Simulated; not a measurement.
# GdO2Rb, a composed functional: a self-consistent calculation at fixed positions

Program: an electronic-structure code (development build), plane waves with its own PAW datasets. The cell matches entry 1534332 of the Crystallography Open Database, at 1.018 times its volume per atom.

## Input

Lengths are in Å, energies in eV and positions fractional. Keys for the starting density, mixing and convergence are left out.

```yaml
crystal:
  lattice:
    - [3.568727, 0.0, 0.0]
    - [-1.784364, 3.09061, 0.0]
    - [-1.784364, 1.030203, 6.564798]
  atoms:
    - { symbol: Gd, position: [0.5, 0.5, 0.5] }
    - { symbol: O, position: [0.22, 0.78, 0.66] }
    - { symbol: O, position: [0.78, 0.22, 0.34] }
    - { symbol: Rb, position: [0.0, 0.0, 0.0] }
kpoints:
  mp_grid: { grid: [6, 6, 3], shift: [0.5, 0.5, 0.5] }
magnetization:
  spin_polarized: false
scf:
  occupations: { method: fermi_dirac }
  lower_state_search: "off"
hamiltonian:
  pseudopotentials: { kind: paw }
  xc: { exchange: rpbe, correlation: none }
basis:
  ecutwfc: 420
```

## Result

- Free energy: -13588.6909 eV per cell, -3397.1727 eV per atom (its zero depends on the PAW datasets)
- Energy extrapolated to zero smearing: -13588.5259 eV per cell
- Valence electrons: 39
- k-points at the start of the run: 33
- Spin: not polarised

Electrons near each atom are the smooth valence density's integral over a sphere (radii in Å: Gd 1.40, O 0.95, Rb 1.40). The spheres may overlap, only waves up to 11 Å⁻¹ are summed, and the values aren't ionic charges.

| Atom | Electrons |
|---|---|
| Gd 1 | 15.99 |
| O 2 | 5.67 |
| O 3 | 5.67 |
| Rb 4 | 7.51 |

Long-wave Fourier components of the smooth valence density, as its integral over the cell times exp(-iG·r), in electrons:

| h k l | d, Å | Re | Im |
|---|---|---|---|
| 0 0 1 | 6.565 | -14.6 | 0.00 |
| 0 0 2 | 3.282 | 11.7 | 0.00 |
| 0 1 0 | 3.053 | -4.64 | 0.00 |
| 1 0 0 | 3.053 | -4.64 | 0.00 |
| 1 -1 -1 | 3.053 | -4.64 | 0.00 |
| 1 0 -1 | 2.949 | 5.97 | 0.00 |
| 1 -1 0 | 2.949 | 5.97 | 0.00 |
| 0 1 1 | 2.949 | 5.97 | 0.00 |
| 1 0 1 | 2.618 | 18.8 | 0.00 |
| 0 1 -1 | 2.618 | 18.8 | 0.00 |
| 1 -1 -2 | 2.618 | 18.8 | 0.00 |
| 0 1 2 | 2.432 | 0.58 | 0.00 |
| 1 0 -2 | 2.432 | 0.58 | 0.00 |
| 1 -1 1 | 2.432 | 0.58 | 0.00 |

This state isn't known to be the ground state.
